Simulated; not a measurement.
# RbSiH4, a composed functional: a self-consistent calculation at fixed positions

Program: an electronic-structure code (development build), plane waves with its own PAW datasets. The cell is disordered. It was generated, and needn't be a real material.

## Input

Lengths are in Å, energies in eV and positions fractional. Keys for the starting density, mixing and convergence are left out.

```yaml
crystal:
  lattice:
    - [4.407449, 0.213177, 0.732072]
    - [0.735022, 3.739591, 1.102029]
    - [0.92578, 0.291931, 4.230945]
  atoms:
    - { symbol: Rb, position: [0.954202, 0.806802, 0.889654] }
    - { symbol: Si, position: [0.451522, 0.380097, 0.448508] }
    - { symbol: H, position: [0.730523, 0.990021, 0.411632] }
    - { symbol: H, position: [0.531743, 0.777765, 0.56039] }
    - { symbol: H, position: [0.655639, 0.461251, 0.684584] }
    - { symbol: H, position: [0.034665, 0.442332, 0.50732] }
kpoints:
  mp_grid: { grid: [5, 5, 5], shift: [0.0, 0.0, 0.0] }
magnetization:
  spin_polarized: false
scf:
  occupations: { method: tetrahedron }
  lower_state_search: "off"
hamiltonian:
  pseudopotentials: { kind: paw }
  xc: { exchange: { b88: 0.87, rpw86: 0.13 }, correlation: vwn5 }
basis:
  ecutwfc: 420
```

## Result

- Free energy: -4041.2868 eV per cell, -673.5478 eV per atom (its zero depends on the PAW datasets)
- Valence electrons: 17
- k-points at the start of the run: 63
- Spin: not polarised

Electrons near each atom are the smooth valence density's integral over a sphere (radii in Å: Rb 1.40, Si 1.40, H 0.66). The spheres may overlap, only waves up to 11 Å⁻¹ are summed, and the values aren't ionic charges.

| Atom | Electrons |
|---|---|
| Rb 1 | 7.64 |
| Si 2 | 3.39 |
| H 3 | 0.69 |
| H 4 | 0.66 |
| H 5 | 0.66 |
| H 6 | 0.67 |

Long-wave Fourier components of the smooth valence density, as its integral over the cell times exp(-iG·r), in electrons:

| h k l | d, Å | Re | Im |
|---|---|---|---|
| 1 0 0 | 4.100 | 3.00 | 2.53 |
| 0 0 1 | 3.837 | -0.01 | 3.51 |
| 0 1 0 | 3.635 | -0.05 | 4.03 |
| 1 0 1 | 3.355 | 3.75 | 3.46 |
| 0 1 1 | 3.163 | -0.63 | 4.07 |
| 1 1 1 | 3.162 | -1.00 | 3.06 |
| 1 1 0 | 2.958 | 0.34 | 4.45 |
| 1 -1 0 | 2.532 | 2.10 | -1.80 |
| 1 0 -1 | 2.454 | 3.45 | -1.49 |
| 0 1 -1 | 2.311 | 2.79 | 1.93 |
| 1 -1 -1 | 2.138 | -0.39 | -3.38 |
| 2 1 1 | 2.137 | -1.69 | 1.47 |
| 1 1 2 | 2.125 | -4.17 | 0.60 |
| 2 0 1 | 2.091 | 0.56 | 2.91 |

This state isn't known to be the ground state.
